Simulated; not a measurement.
# I8Hf, LDA with spin-orbit coupling: a self-consistent calculation at fixed positions

Program: an electronic-structure code (development build), plane waves with its own PAW datasets. The cell is a known structure type with other elements put in, then strained and with its atoms displaced. It was generated, and needn't be a real material.

## Input

Lengths are in Å, energies in eV and positions fractional. Keys for the starting density, mixing and convergence are left out.

```yaml
crystal:
  lattice:
    - [-0.035881, 5.755909, 5.885528]
    - [5.823986, -0.009834, 5.859481]
    - [5.773935, 5.679812, 0.040217]
  atoms:
    - { symbol: I, position: [0.773166, 0.233939, 0.217315] }
    - { symbol: I, position: [0.240958, 0.734042, 0.258415] }
    - { symbol: I, position: [0.230951, 0.747494, 0.786298] }
    - { symbol: I, position: [0.756131, 0.240525, 0.729301] }
    - { symbol: I, position: [0.248558, 0.252552, 0.774922] }
    - { symbol: I, position: [0.752443, 0.743929, 0.275505] }
    - { symbol: Hf, position: [0.987016, 0.007853, 0.997964] }
    - { symbol: I, position: [0.246605, 0.253118, 0.256374] }
    - { symbol: I, position: [0.757657, 0.74085, 0.735614] }
kpoints:
  mp_grid: { grid: [3, 3, 3], shift: [0.5, 0.0, 0.5] }
magnetization:
  noncollinear: true
  spin_orbit: true
scf:
  occupations: { method: fermi_dirac }
hamiltonian:
  pseudopotentials: { kind: paw_fr }
  xc: lda
basis:
  ecutwfc: 420
```

## Result

- Free energy: -74367.0113 eV per cell, -8263.0013 eV per atom (its zero depends on the PAW datasets)
- Energy extrapolated to zero smearing: -74366.8194 eV per cell
- Valence electrons: 162
- k-points at the start of the run: 14
- Spin: spinor wavefunctions, with every site's spin moment under 0.01 μB

Electrons near each atom are the smooth valence density's integral over a sphere (radii in Å: I 1.40, Hf 1.40). The spheres may overlap, only waves up to 11 Å⁻¹ are summed, and the values aren't ionic charges.

| Atom | Electrons |
|---|---|
| I 1 | 15.12 |
| I 2 | 14.99 |
| I 3 | 15.05 |
| I 4 | 15.02 |
| I 5 | 14.99 |
| I 6 | 14.99 |
| Hf 7 | 23.89 |
| I 8 | 14.88 |
| I 9 | 14.88 |

Long-wave Fourier components of the smooth valence density, as its integral over the cell times exp(-iG·r), in electrons:

| h k l | d, Å | Re | Im |
|---|---|---|---|
| 1 0 0 | 6.747 | 30.3 | 1.85 |
| 0 1 0 | 6.706 | 22.2 | -1.16 |
| 1 1 1 | 6.690 | 28.2 | 1.22 |
| 0 0 1 | 6.629 | 25.2 | 0.08 |
| 1 1 0 | 5.852 | 22.4 | 4.23 |
| 0 1 1 | 5.816 | 23.2 | -4.27 |
| 1 0 1 | 5.722 | 22.0 | -4.90 |
| 1 2 1 | 4.131 | 20.3 | 7.51 |
| 1 0 -1 | 4.120 | 21.7 | -4.11 |
| 2 1 1 | 4.115 | 20.6 | 3.97 |
| 1 -1 0 | 4.110 | 20.5 | 5.05 |
| 0 1 -1 | 4.068 | 20.2 | -4.93 |
| 1 1 2 | 4.049 | 20.7 | -9.65 |
| 2 1 0 | 3.533 | 25.9 | 2.64 |

This state isn't known to be the ground state.
